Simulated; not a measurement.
# CoO2H2, r2SCAN0: a self-consistent calculation at fixed positions

Program: an electronic-structure code (development build), plane waves with its own PAW datasets. The cell is a known structure type with other elements put in, at an estimated volume. It was generated, and needn't be a real material.

## Input

Lengths are in Å, energies in eV and positions fractional. Keys for the starting density, mixing and convergence are left out.

```yaml
crystal:
  lattice:
    - [3.170573, 0.0, 0.0]
    - [-1.585287, 2.745799, 0.0]
    - [0.0, 0.0, 4.670481]
  atoms:
    - { symbol: Co, position: [0.0, 0.0, 0.0], spin: 3.0 }
    - { symbol: O, position: [0.3333, 0.6667, 0.2153], spin: 0.0 }
    - { symbol: O, position: [0.6667, 0.3333, 0.7847], spin: 0.0 }
    - { symbol: H, position: [0.3333, 0.6667, 0.4537], spin: 0.0 }
    - { symbol: H, position: [0.6667, 0.3333, 0.5463], spin: 0.0 }
kpoints:
  mp_grid: { grid: [4, 4, 2], shift: [0, 0, 0] }
magnetization:
  spin_polarized: true
scf:
  occupations: { method: fermi_dirac, width: 0.0228 }
hamiltonian:
  pseudopotentials: { kind: paw }
  xc: r2scan0
basis:
  ecutwfc: 500
```

## Result

The hybrid ran on the mesh above. Its free energy and density were then corrected to a 7×7×4 mesh, by adding the change that an r2SCAN run showed between the two meshes.

- Free energy: -6297.8323 eV per cell, -1259.5665 eV per atom (its zero depends on the PAW datasets)
- Valence electrons: 31
- Spin: collinear
- Total spin moment of the cell: about 3.0 μB

Electrons near each atom are the smooth valence density's integral over a sphere (radii in Å: Co 1.39, O 0.95, H 0.66). The spheres may overlap, only waves up to 11 Å⁻¹ are summed, and the values aren't ionic charges. The spin moments are the program's own, from other spheres that don't overlap.

| Atom | Electrons | Spin moment, μB |
|---|---|---|
| Co 1 | 16.47 | 2.67 |
| O 2 | 5.81 | 0.06 |
| O 3 | 5.81 | 0.06 |
| H 4 | 0.75 | 0.00 |
| H 5 | 0.75 | 0.00 |

Long-wave Fourier components of the smooth valence density, as its integral over the cell times exp(-iG·r), in electrons:

| h k l | d, Å | Re | Im |
|---|---|---|---|
| 0 0 1 | 4.670 | 15.6 | 0.00 |
| 1 0 0 | 2.746 | 7.23 | 0.00 |
| 0 1 0 | 2.746 | 7.26 | 0.00 |
| 1 -1 0 | 2.746 | 7.22 | 0.00 |
| 1 0 1 | 2.367 | 3.95 | 0.00 |
| 1 0 -1 | 2.367 | 17.0 | 0.00 |
| 0 1 1 | 2.367 | 17.0 | 0.00 |
| 0 1 -1 | 2.367 | 4.02 | 0.00 |
| 1 -1 1 | 2.367 | 17.0 | 0.00 |
| 1 -1 -1 | 2.367 | 3.96 | 0.00 |
| 0 0 2 | 2.335 | 4.61 | 0.00 |
| 0 1 2 | 1.779 | 12.3 | 0.00 |
| 0 1 -2 | 1.779 | 9.29 | 0.00 |
| 1 0 2 | 1.779 | 9.15 | 0.00 |

This state isn't known to be the ground state. A hybrid can settle in a wrong state on a partly filled d or f shell, so these values are doubtful.
